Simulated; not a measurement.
# S4Nb2, a composed functional: a self-consistent calculation at fixed positions

Program: an electronic-structure code (development build), plane waves with its own PAW datasets. The cell is strained, with displaced atoms. It was generated, and needn't be a real material. It carries a charge of +2 e.

## Input

Lengths are in Å, energies in eV and positions fractional. Keys for the starting density, mixing and convergence are left out.

```yaml
crystal:
  lattice:
    - [5.067317, 2.966314, 0.00828]
    - [1.687035, -2.962772, 0.004095]
    - [-0.027677, 0.005108, -15.13024]
  atoms:
    - { symbol: S, position: [0.118604, 0.627469, 0.409557] }
    - { symbol: S, position: [0.632118, 0.085171, 0.396198] }
    - { symbol: S, position: [0.12739, 0.58835, 0.602138] }
    - { symbol: S, position: [0.622102, 0.074685, 0.608629] }
    - { symbol: Nb, position: [0.430488, 0.593418, 0.497314] }
    - { symbol: Nb, position: [0.993349, 0.080124, 0.500415] }
kpoints:
  mp_grid: { grid: [2, 3, 1], shift: [0, 0, 0] }
magnetization:
  spin_polarized: false
scf:
  occupations: { method: fermi_dirac }
hamiltonian:
  pseudopotentials: { kind: paw }
  xc: { preset: r2scan0, exx: 0.229 }
total_charge: 2
basis:
  ecutwfc: 500
```

## Result

The hybrid ran on the mesh above. Its free energy and density were then corrected to a 3×5×2 mesh, by adding the change that an r2SCAN run showed between the two meshes.

- Free energy: -12744.6843 eV per cell, -2124.1141 eV per atom (its zero depends on the PAW datasets)
- Valence electrons: 48
- k-points at the start of the run: 4
- Spin: not polarised

Electrons near each atom are the smooth valence density's integral over a sphere (radii in Å: S 1.32, Nb 1.40). The spheres may overlap, only waves up to 11 Å⁻¹ are summed, and the values aren't ionic charges.

| Atom | Electrons |
|---|---|
| S 1 | 5.63 |
| S 2 | 5.07 |
| S 3 | 5.35 |
| S 4 | 4.98 |
| Nb 5 | 11.27 |
| Nb 6 | 11.44 |

Long-wave Fourier components of the smooth valence density, as the integral over the cell of the density times exp(-iG·r), in electrons:

| h k l | d, Å | Re | Im |
|---|---|---|---|
| 0 0 1 | 15.130 | -42.5 | 0.32 |
| 0 0 2 | 7.565 | 29.1 | -0.07 |
| 1 0 0 | 5.871 | 1.15 | -3.89 |
| 1 0 -1 | 5.479 | -1.59 | 3.95 |
| 1 0 1 | 5.468 | -1.06 | 4.11 |
| 0 0 3 | 5.043 | -14.8 | -0.75 |
| 1 0 -2 | 4.645 | 1.94 | -4.11 |
| 1 0 2 | 4.632 | 1.32 | -4.36 |
| 1 0 -3 | 3.831 | -1.77 | 3.97 |
| 1 0 3 | 3.820 | -1.58 | 4.22 |
| 0 0 4 | 3.783 | 5.68 | 1.57 |
| 0 1 0 | 3.409 | 0.94 | 1.51 |
| 0 1 -1 | 3.328 | -0.88 | -1.25 |
| 0 1 1 | 3.324 | -0.43 | -1.59 |

This state isn't known to be the ground state.
